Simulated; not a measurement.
# Pa2O4, PBE: a self-consistent calculation at fixed positions

Program: an electronic-structure code (development build), plane waves with its own PAW datasets. The cell is strained, with displaced atoms. It was generated, and needn't be a real material.

## Input

Lengths are in Å, energies in eV and positions fractional. Keys for the starting density, mixing and convergence are left out.

```yaml
crystal:
  lattice:
    - [-2.860227, 5.394897, 2.690378]
    - [2.723205, -0.039214, 2.631785]
    - [2.853833, 2.779172, -0.169842]
  atoms:
    - { symbol: Pa, position: [0.018002, 0.019193, 0.999687] }
    - { symbol: Pa, position: [0.497452, 0.478547, 0.019911] }
    - { symbol: O, position: [0.110016, 0.40616, 0.24164] }
    - { symbol: O, position: [0.614329, 0.895084, 0.204637] }
    - { symbol: O, position: [0.383629, 0.138293, 0.748521] }
    - { symbol: O, position: [0.874438, 0.639031, 0.752696] }
kpoints:
  mp_grid: { grid: [3, 6, 5], shift: [0.0, 0.0, 0.0] }
magnetization:
  spin_polarized: false
scf:
  occupations: { method: fermi_dirac }
  lower_state_search: "off"
hamiltonian:
  pseudopotentials: { kind: paw }
  xc: pbe
basis:
  ecutwfc: 420
```

## Result

- Free energy: -29576.2570 eV per cell, -4929.3762 eV per atom (its zero depends on the PAW datasets)
- Energy extrapolated to zero smearing: -29576.1462 eV per cell
- Valence electrons: 50
- k-points at the start of the run: 46
- Spin: not polarised

Electrons near each atom are the smooth valence density's integral over a sphere (radii in Å: Pa 1.40, O 0.95). The spheres may overlap, only waves up to 11 Å⁻¹ are summed, and the values aren't ionic charges.

| Atom | Electrons |
|---|---|
| Pa 1 | 9.80 |
| Pa 2 | 9.84 |
| O 3 | 5.76 |
| O 4 | 5.75 |
| O 5 | 5.75 |
| O 6 | 5.70 |

Long-wave Fourier components of the smooth valence density, as the integral over the cell of the density times exp(-iG·r), in electrons:

| h k l | d, Å | Re | Im |
|---|---|---|---|
| 1 0 0 | 6.376 | -0.18 | -0.96 |
| 1 0 1 | 3.403 | -0.99 | 0.44 |
| 0 0 1 | 3.349 | 13.0 | -0.49 |
| 0 1 1 | 3.316 | 0.87 | 0.37 |
| 0 1 0 | 3.275 | -0.16 | -1.08 |
| 2 0 0 | 3.188 | 12.4 | -0.90 |
| 1 -1 0 | 3.148 | 8.61 | -0.86 |
| 1 1 1 | 3.085 | 7.95 | -1.09 |
| 1 -1 -1 | 2.817 | -8.67 | -1.13 |
| 2 0 1 | 2.745 | -8.51 | -3.59 |
| 1 1 0 | 2.724 | -8.99 | 1.29 |
| 1 0 -1 | 2.662 | -0.42 | 0.07 |
| 2 -1 0 | 2.518 | -0.14 | 0.55 |
| 2 1 1 | 2.437 | 0.85 | -1.54 |

This state isn't known to be the ground state.
